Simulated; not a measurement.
# NaH2O2, a composed functional: a self-consistent calculation at fixed positions

Program: an electronic-structure code (development build), plane waves with its own PAW datasets. The cell is a known structure type with other elements put in, then strained and with its atoms displaced. It was generated, and needn't be a real material.

## Input

Lengths are in Å, energies in eV and positions fractional. Keys for the starting density, mixing and convergence are left out.

```yaml
crystal:
  lattice:
    - [1.741745, 2.973999, 0.007469]
    - [-1.735594, 2.970447, -0.010977]
    - [0.025283, -0.002776, 4.751061]
  atoms:
    - { symbol: Na, position: [0.009303, 4.1e-05, 0.000437] }
    - { symbol: H, position: [0.333799, 0.320599, 0.425543] }
    - { symbol: H, position: [0.653044, 0.673206, 0.573435] }
    - { symbol: O, position: [0.331231, 0.340458, 0.233965] }
    - { symbol: O, position: [0.666034, 0.662218, 0.76566] }
kpoints:
  mp_grid: { grid: [6, 6, 4], shift: [0.0, 0.0, 0.5] }
magnetization:
  spin_polarized: false
scf:
  occupations: { method: fermi_dirac }
  lower_state_search: "off"
hamiltonian:
  pseudopotentials: { kind: paw }
  xc: { exchange: { pbe: 0.59, slater: 0.41 }, correlation: pbe }
basis:
  ecutwfc: 420
```

## Result

- Free energy: -2621.5938 eV per cell, -524.3188 eV per atom (its zero depends on the PAW datasets)
- Energy extrapolated to zero smearing: -2621.5234 eV per cell
- Valence electrons: 23
- k-points at the start of the run: 72
- Spin: not polarised

Electrons near each atom are the smooth valence density's integral over a sphere (radii in Å: Na 1.40, H 0.66, O 0.95). The spheres may overlap, only waves up to 11 Å⁻¹ are summed, and the values aren't ionic charges.

| Atom | Electrons |
|---|---|
| Na 1 | 8.59 |
| H 2 | 1.21 |
| H 3 | 1.20 |
| O 4 | 5.72 |
| O 5 | 5.72 |

Long-wave Fourier components of the smooth valence density, as its integral over the cell times exp(-iG·r), in electrons:

| h k l | d, Å | Re | Im |
|---|---|---|---|
| 0 0 1 | 4.751 | 7.61 | -0.02 |
| 1 0 0 | 3.004 | 1.69 | -0.45 |
| 0 1 0 | 2.999 | 1.48 | 0.03 |
| 1 1 0 | 2.972 | 1.93 | -0.42 |
| 1 0 1 | 2.549 | -0.94 | -0.45 |
| 0 1 -1 | 2.547 | 13.1 | -0.04 |
| 1 0 -1 | 2.529 | 13.3 | -0.27 |
| 0 1 1 | 2.525 | -0.83 | 0.03 |
| 1 1 -1 | 2.521 | -1.01 | -0.34 |
| 1 1 1 | 2.518 | 13.4 | -0.33 |
| 0 0 2 | 2.375 | -0.83 | -0.05 |
| 1 0 2 | 1.871 | 7.04 | -0.29 |
| 0 1 -2 | 1.871 | 8.13 | -0.02 |
| 1 1 -2 | 1.857 | 6.86 | -0.25 |

This state isn't known to be the ground state.
